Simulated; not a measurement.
# Zn2F2, a composed functional: a self-consistent calculation at fixed positions

Program: an electronic-structure code (development build), plane waves with its own PAW datasets. The cell is a known structure type with other elements put in, at an estimated volume. It was generated, and needn't be a real material.

## Input

Lengths are in Å, energies in eV and positions fractional. Keys for the starting density, mixing and convergence are left out.

```yaml
crystal:
  lattice:
    - [0.0, 3.083677, 3.083677]
    - [3.083677, 0.0, 3.083677]
    - [3.083677, 3.083677, 0.0]
  atoms:
    - { symbol: Zn, position: [0.5, 0.5, 0.5] }
    - { symbol: Zn, position: [0.75, 0.75, 0.75] }
    - { symbol: F, position: [0.0, 0.0, 0.0] }
    - { symbol: F, position: [0.25, 0.25, 0.25] }
kpoints:
  mp_grid: { grid: [5, 5, 5], shift: [0.0, 0.0, 0.0] }
magnetization:
  spin_polarized: false
scf:
  occupations: { method: methfessel_paxton, width: 0.0878 }
  lower_state_search: "off"
hamiltonian:
  pseudopotentials: { kind: paw }
  xc: { exchange: rpw86, correlation: lda }
basis:
  ecutwfc: 420
```

## Result

- Free energy: -8411.1977 eV per cell, -2102.7994 eV per atom (its zero depends on the PAW datasets)
- Energy extrapolated to zero smearing: -8411.1981 eV per cell
- Valence electrons: 38
- k-points at the start of the run: 10
- Spin: not polarised

Electrons near each atom are the smooth valence density's integral over a sphere (radii in Å: Zn 1.40, F 0.96). The spheres may overlap, only waves up to 11 Å⁻¹ are summed, and the values aren't ionic charges.

| Atom | Electrons |
|---|---|
| Zn 1 | 10.81 |
| Zn 2 | 10.81 |
| F 3 | 6.60 |
| F 4 | 6.60 |

Long-wave Fourier components of the smooth valence density, as its integral over the cell times exp(-iG·r), in electrons:

| h k l | d, Å | Re | Im |
|---|---|---|---|
| 0 0 1 | 3.561 | -3.08 | 3.08 |
| 0 1 0 | 3.561 | -3.08 | 3.08 |
| 1 0 0 | 3.561 | -3.08 | 3.08 |
| 1 1 1 | 3.561 | -3.08 | -3.08 |
| 0 1 -1 | 2.180 | 22.5 | 0.00 |
| 1 0 -1 | 2.180 | 22.5 | 0.00 |
| 1 1 2 | 2.180 | 22.5 | 0.00 |
| 1 -1 0 | 2.180 | 22.5 | 0.00 |
| 1 2 1 | 2.180 | 22.5 | 0.00 |
| 2 1 1 | 2.180 | 22.5 | 0.00 |
| 0 1 2 | 1.859 | -2.42 | -2.42 |
| 0 2 1 | 1.859 | -2.42 | -2.42 |
| 1 0 2 | 1.859 | -2.42 | -2.42 |
| 1 1 -1 | 1.859 | -2.42 | 2.42 |

This state isn't known to be the ground state.
